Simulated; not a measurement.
# P5CdSr2, PBE: a self-consistent calculation at fixed positions

Program: an electronic-structure code (development build), plane waves with its own PAW datasets. The cell is a crystal's, with a point defect. It was generated, and needn't be a real material.

## Input

Lengths are in Å, energies in eV and positions fractional. Keys for the starting density, mixing and convergence are left out.

```yaml
crystal:
  lattice:
    - [4.627956, 3.61999, 0.044495]
    - [4.635341, -3.629312, 0.041784]
    - [2.231197, -0.004236, -5.166921]
  atoms:
    - { symbol: P, position: [0.017354, 0.014635, 0.690369] }
    - { symbol: Cd, position: [0.989864, 0.998412, 0.301148] }
    - { symbol: Sr, position: [0.336252, 0.340112, 0.851072] }
    - { symbol: Sr, position: [0.661891, 0.662817, 0.149027] }
    - { symbol: P, position: [0.401573, 0.885032, 0.684037] }
    - { symbol: P, position: [0.114423, 0.606188, 0.320189] }
    - { symbol: P, position: [0.605695, 0.114802, 0.319156] }
    - { symbol: P, position: [0.882959, 0.400167, 0.668899] }
kpoints:
  mp_grid: { grid: [3, 3, 4], shift: [0.5, 0.0, 0.5] }
magnetization:
  spin_polarized: false
scf:
  occupations: { method: fermi_dirac }
  lower_state_search: "off"
hamiltonian:
  pseudopotentials: { kind: paw }
  xc: pbe
basis:
  ecutwfc: 420
```

## Result

- Free energy: -19123.3378 eV per cell, -2390.4172 eV per atom (its zero depends on the PAW datasets)
- Energy extrapolated to zero smearing: -19123.2876 eV per cell
- Valence electrons: 65
- k-points at the start of the run: 18
- Spin: not polarised

Electrons near each atom are the smooth valence density's integral over a sphere (radii in Å: P 1.39, Cd 1.40, Sr 1.40). The spheres may overlap, only waves up to 11 Å⁻¹ are summed, and the values aren't ionic charges.

| Atom | Electrons |
|---|---|
| P 1 | 4.88 |
| Cd 2 | 19.40 |
| Sr 3 | 8.07 |
| Sr 4 | 8.08 |
| P 5 | 4.67 |
| P 6 | 4.78 |
| P 7 | 4.81 |
| P 8 | 4.70 |

Long-wave Fourier components of the smooth valence density, as its integral over the cell times exp(-iG·r), in electrons:

| h k l | d, Å | Re | Im |
|---|---|---|---|
| 0 1 0 | 5.530 | 12.8 | 0.05 |
| 1 0 0 | 5.522 | 12.8 | 0.87 |
| 0 0 1 | 5.188 | -4.30 | -13.2 |
| 0 1 1 | 4.373 | -1.06 | -12.4 |
| 1 0 1 | 4.365 | -0.35 | -13.1 |
| 1 1 0 | 4.269 | 10.8 | 0.80 |
| 1 1 1 | 4.189 | -5.40 | -12.6 |
| 1 -1 0 | 3.625 | 18.7 | 0.90 |
| 0 1 -1 | 3.382 | -15.6 | 11.9 |
| 1 0 -1 | 3.382 | -16.8 | 11.4 |
| 1 -1 -1 | 2.972 | 2.89 | 10.8 |
| 1 -1 1 | 2.970 | 4.15 | -11.0 |
| 1 2 1 | 2.807 | 2.38 | -11.1 |
| 1 1 -1 | 2.805 | -7.18 | 10.7 |

This state isn't known to be the ground state.
